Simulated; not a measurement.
# ZrHfCr4, r2SCAN: a self-consistent calculation at fixed positions

Program: an electronic-structure code (development build), plane waves with its own PAW datasets. The cell is a crystal's, with a point defect. It was generated, and needn't be a real material.

## Input

Lengths are in Å, energies in eV and positions fractional. Keys for the starting density, mixing and convergence are left out.

```yaml
crystal:
  lattice:
    - [0.016641, 3.724917, 3.77204]
    - [3.737812, -0.020475, 3.809155]
    - [3.762251, 3.786472, -0.044914]
  atoms:
    - { symbol: Zr, position: [0.004803, 0.031224, 0.978119] }
    - { symbol: Hf, position: [0.265034, 0.293066, 0.16633] }
    - { symbol: Cr, position: [0.627144, 0.641246, 0.616697] }
    - { symbol: Cr, position: [0.053154, 0.595187, 0.665021] }
    - { symbol: Cr, position: [0.649402, 0.606251, 0.125152] }
    - { symbol: Cr, position: [0.612691, 0.106283, 0.647639] }
kpoints:
  mp_grid: { grid: [4, 4, 4], shift: [0.0, 0.5, 0.5] }
magnetization:
  spin_polarized: false
scf:
  occupations: { method: methfessel_paxton, width: 0.0249 }
  lower_state_search: "off"
hamiltonian:
  pseudopotentials: { kind: paw }
  xc: r2scan
basis:
  ecutwfc: 500
```

## Result

- Free energy: -33455.3192 eV per cell, -5575.8865 eV per atom (its zero depends on the PAW datasets)
- Energy extrapolated to zero smearing: -33455.3194 eV per cell
- Valence electrons: 94
- k-points at the start of the run: 32
- Spin: not polarised

Electrons near each atom are the smooth valence density's integral over a sphere (radii in Å: Zr 1.40, Hf 1.40, Cr 1.40). The spheres may overlap, only waves up to 11 Å⁻¹ are summed, and the values aren't ionic charges.

| Atom | Electrons |
|---|---|
| Zr 1 | 9.93 |
| Hf 2 | 23.84 |
| Cr 3 | 13.45 |
| Cr 4 | 13.61 |
| Cr 5 | 13.41 |
| Cr 6 | 13.35 |

Long-wave Fourier components of the smooth valence density, as its integral over the cell times exp(-iG·r), in electrons:

| h k l | d, Å | Re | Im |
|---|---|---|---|
| 0 0 1 | 4.407 | 5.82 | 1.52 |
| 0 1 0 | 4.369 | -14.2 | -6.66 |
| 1 1 1 | 4.338 | -6.95 | 0.76 |
| 1 0 0 | 4.312 | -6.26 | -0.09 |
| 1 1 0 | 3.812 | -21.5 | 3.14 |
| 1 0 1 | 3.765 | -11.3 | -7.78 |
| 0 1 1 | 3.741 | -13.9 | -5.47 |
| 0 1 -1 | 2.708 | 15.5 | -14.1 |
| 1 0 -1 | 2.673 | 19.9 | -13.1 |
| 1 1 2 | 2.669 | 17.3 | 11.2 |
| 1 2 1 | 2.668 | 19.5 | 2.16 |
| 2 1 1 | 2.650 | 23.4 | -5.75 |
| 1 -1 0 | 2.640 | 20.4 | 0.09 |
| 1 1 -1 | 2.310 | 7.88 | -12.1 |

This state isn't known to be the ground state.
